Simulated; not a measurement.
# ZrAs, PBE: a self-consistent calculation at fixed positions

Program: an electronic-structure code (development build), plane waves with its own PAW datasets. The cell is a known structure type with other elements put in, at an estimated volume. It was generated, and needn't be a real material.

## Input

Lengths are in Å, energies in eV and positions fractional. Keys for the starting density, mixing and convergence are left out.

```yaml
crystal:
  lattice:
    - [0.0, 2.647666, 2.647666]
    - [2.647666, 0.0, 2.647666]
    - [2.647666, 2.647666, 0.0]
  atoms:
    - { symbol: Zr, position: [0.0, 0.0, 0.0] }
    - { symbol: As, position: [0.5, 0.5, 0.5] }
kpoints:
  mp_grid: { grid: [6, 6, 6], shift: [0.0, 0.0, 0.0] }
magnetization:
  spin_polarized: false
scf:
  occupations: { method: fermi_dirac, width: 0.0768 }
  lower_state_search: "off"
hamiltonian:
  pseudopotentials: { kind: paw }
  xc: pbe
basis:
  ecutwfc: 420
```

## Result

- Free energy: -9042.0268 eV per cell, -4521.0134 eV per atom (its zero depends on the PAW datasets)
- Energy extrapolated to zero smearing: -9042.0132 eV per cell
- Valence electrons: 27
- k-points at the start of the run: 16
- Spin: not polarised

Electrons near each atom are the smooth valence density's integral over a sphere (radii in Å: Zr 1.40, As 1.40). The spheres may overlap, only waves up to 11 Å⁻¹ are summed, and the values aren't ionic charges.

| Atom | Electrons |
|---|---|
| Zr 1 | 10.22 |
| As 2 | 14.59 |

Long-wave Fourier components of the smooth valence density, as the integral over the cell of the density times exp(-iG·r), in electrons:

| h k l | d, Å | Re | Im |
|---|---|---|---|
| 0 0 1 | 3.057 | -4.19 | 0.00 |
| 0 1 0 | 3.057 | -4.19 | 0.00 |
| 1 0 0 | 3.057 | -4.19 | 0.00 |
| 1 1 1 | 3.057 | -4.19 | 0.00 |
| 0 1 1 | 2.648 | 14.2 | 0.00 |
| 1 0 1 | 2.648 | 14.2 | 0.00 |
| 1 1 0 | 2.648 | 14.2 | 0.00 |
| 0 1 -1 | 1.872 | 9.38 | 0.00 |
| 1 0 -1 | 1.872 | 9.38 | 0.00 |
| 1 1 2 | 1.872 | 9.38 | 0.00 |
| 1 2 1 | 1.872 | 9.38 | 0.00 |
| 1 -1 0 | 1.872 | 9.38 | 0.00 |
| 2 1 1 | 1.872 | 9.38 | 0.00 |
| 0 1 2 | 1.597 | -3.68 | 0.00 |

This state isn't known to be the ground state.
